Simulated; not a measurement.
# Ir4F24Ba4, LDA: a self-consistent calculation at fixed positions

Program: an electronic-structure code (development build), plane waves with its own PAW datasets. The cell is strained, with displaced atoms. It was generated, and needn't be a real material.

## Input

Lengths are in Å, energies in eV and positions fractional. Keys for the starting density, mixing and convergence are left out.

```yaml
crystal:
  lattice:
    - [7.360741, 4.152466, 4.846005]
    - [-3.738681, 2.202376, 2.400884]
    - [0.160176, -8.708972, 4.957384]
  atoms:
    - { symbol: Ir, position: [0.964652, 0.981764, 0.99433] }
    - { symbol: Ir, position: [0.998665, 0.986048, 0.522015] }
    - { symbol: Ir, position: [0.493246, 0.003363, 0.984672] }
    - { symbol: Ir, position: [0.490741, 0.042755, 0.517073] }
    - { symbol: F, position: [0.12904, 0.323143, 0.464272] }
    - { symbol: F, position: [0.124687, 0.349335, 0.988289] }
    - { symbol: F, position: [0.611997, 0.299995, 0.453272] }
    - { symbol: F, position: [0.613615, 0.326571, 0.969196] }
    - { symbol: F, position: [0.450165, 0.186651, 0.182069] }
    - { symbol: F, position: [0.46657, 0.2529, 0.664284] }
    - { symbol: F, position: [0.953431, 0.195762, 0.154092] }
    - { symbol: F, position: [0.962359, 0.199974, 0.664326] }
    - { symbol: F, position: [0.164321, 0.909403, 0.09627] }
    - { symbol: F, position: [0.173563, 0.963514, 0.618256] }
    - { symbol: F, position: [0.669366, 0.885634, 0.099869] }
    - { symbol: F, position: [0.672368, 0.011086, 0.630568] }
    - { symbol: F, position: [0.378185, 0.665924, 0.03143] }
    - { symbol: F, position: [0.358107, 0.688546, 0.523188] }
    - { symbol: F, position: [0.880575, 0.664231, 0.032952] }
    - { symbol: F, position: [0.869146, 0.681278, 0.51305] }
    - { symbol: F, position: [0.021919, 0.73001, 0.339605] }
    - { symbol: F, position: [0.007849, 0.719875, 0.820286] }
    - { symbol: F, position: [0.52187, 0.746205, 0.325522] }
    - { symbol: F, position: [0.548175, 0.760062, 0.843321] }
    - { symbol: F, position: [0.33598, 0.042832, 0.371489] }
    - { symbol: F, position: [0.352625, 0.09491, 0.892214] }
    - { symbol: F, position: [0.847257, 0.060382, 0.367501] }
    - { symbol: F, position: [0.835076, 0.101523, 0.850064] }
    - { symbol: Ba, position: [0.272442, 0.552382, 0.245133] }
    - { symbol: Ba, position: [0.279631, 0.522092, 0.759985] }
    - { symbol: Ba, position: [0.714534, 0.440348, 0.259566] }
    - { symbol: Ba, position: [0.737887, 0.518757, 0.743137] }
kpoints:
  mp_grid: { grid: [2, 4, 2], shift: [0.0, 0.5, 0.5] }
magnetization:
  spin_polarized: false
scf:
  occupations: { method: methfessel_paxton, width: 0.017 }
  lower_state_search: "off"
hamiltonian:
  pseudopotentials: { kind: paw }
  xc: lda
total_charge: 1
basis:
  ecutwfc: 420
```

## Result

- Free energy: -88829.2079 eV per cell, -2775.9127 eV per atom (its zero depends on the PAW datasets)
- Energy extrapolated to zero smearing: -88829.2078 eV per cell
- Valence electrons: 275
- k-points at the start of the run: 8
- Spin: not polarised

Electrons near each atom are the smooth valence density's integral over a sphere (radii in Å: Ir 1.40, F 0.96, Ba 1.40). The spheres may overlap, only waves up to 11 Å⁻¹ are summed, and the values aren't ionic charges.

| Atom | Electrons |
|---|---|
| Ir 1 | 16.33 |
| Ir 2 | 16.71 |
| Ir 3 | 16.77 |
| Ir 4 | 16.70 |
| F 5 | 6.57 |
| F 6 | 6.58 |
| F 7 | 6.75 |
| F 8 | 6.70 |
| F 9 | 6.61 |
| F 10 | 6.86 |
| F 11 | 6.72 |
| F 12 | 6.80 |
| F 13 | 6.56 |
| F 14 | 6.69 |
| F 15 | 6.60 |
| F 16 | 6.67 |
| F 17 | 6.66 |
| F 18 | 6.64 |
| F 19 | 6.73 |
| F 20 | 6.75 |
| F 21 | 6.60 |
| F 22 | 6.63 |
| F 23 | 6.64 |
| F 24 | 6.74 |
| F 25 | 6.66 |
| F 26 | 6.84 |
| F 27 | 6.60 |
| F 28 | 6.63 |
| Ba 29 | 7.34 |
| Ba 30 | 7.28 |
| Ba 31 | 7.30 |
| Ba 32 | 7.32 |

Long-wave Fourier components of the smooth valence density, as its integral over the cell times exp(-iG·r), in electrons:

| h k l | d, Å | Re | Im |
|---|---|---|---|
| 0 0 1 | 9.802 | 1.35 | 4.17 |
| 1 0 0 | 9.555 | -5.88 | 2.65 |
| 1 0 -1 | 7.367 | 1.76 | 2.17 |
| 1 0 1 | 6.415 | -5.41 | 4.34 |
| 0 0 2 | 4.901 | 52.0 | -0.34 |
| 0 1 0 | 4.833 | 55.2 | -1.30 |
| 2 0 0 | 4.778 | 50.6 | 15.3 |
| 0 1 -1 | 4.675 | -7.11 | 2.63 |
| 1 0 -2 | 4.627 | 6.20 | 1.21 |
| 1 -1 0 | 4.622 | -2.42 | -4.97 |
| 2 0 -1 | 4.548 | 0.46 | 0.46 |
| 1 -1 1 | 4.356 | 0.79 | 10.8 |
| 1 0 2 | 4.136 | 0.45 | -9.42 |
| 2 0 1 | 4.080 | 1.17 | 6.12 |

This state isn't known to be the ground state.
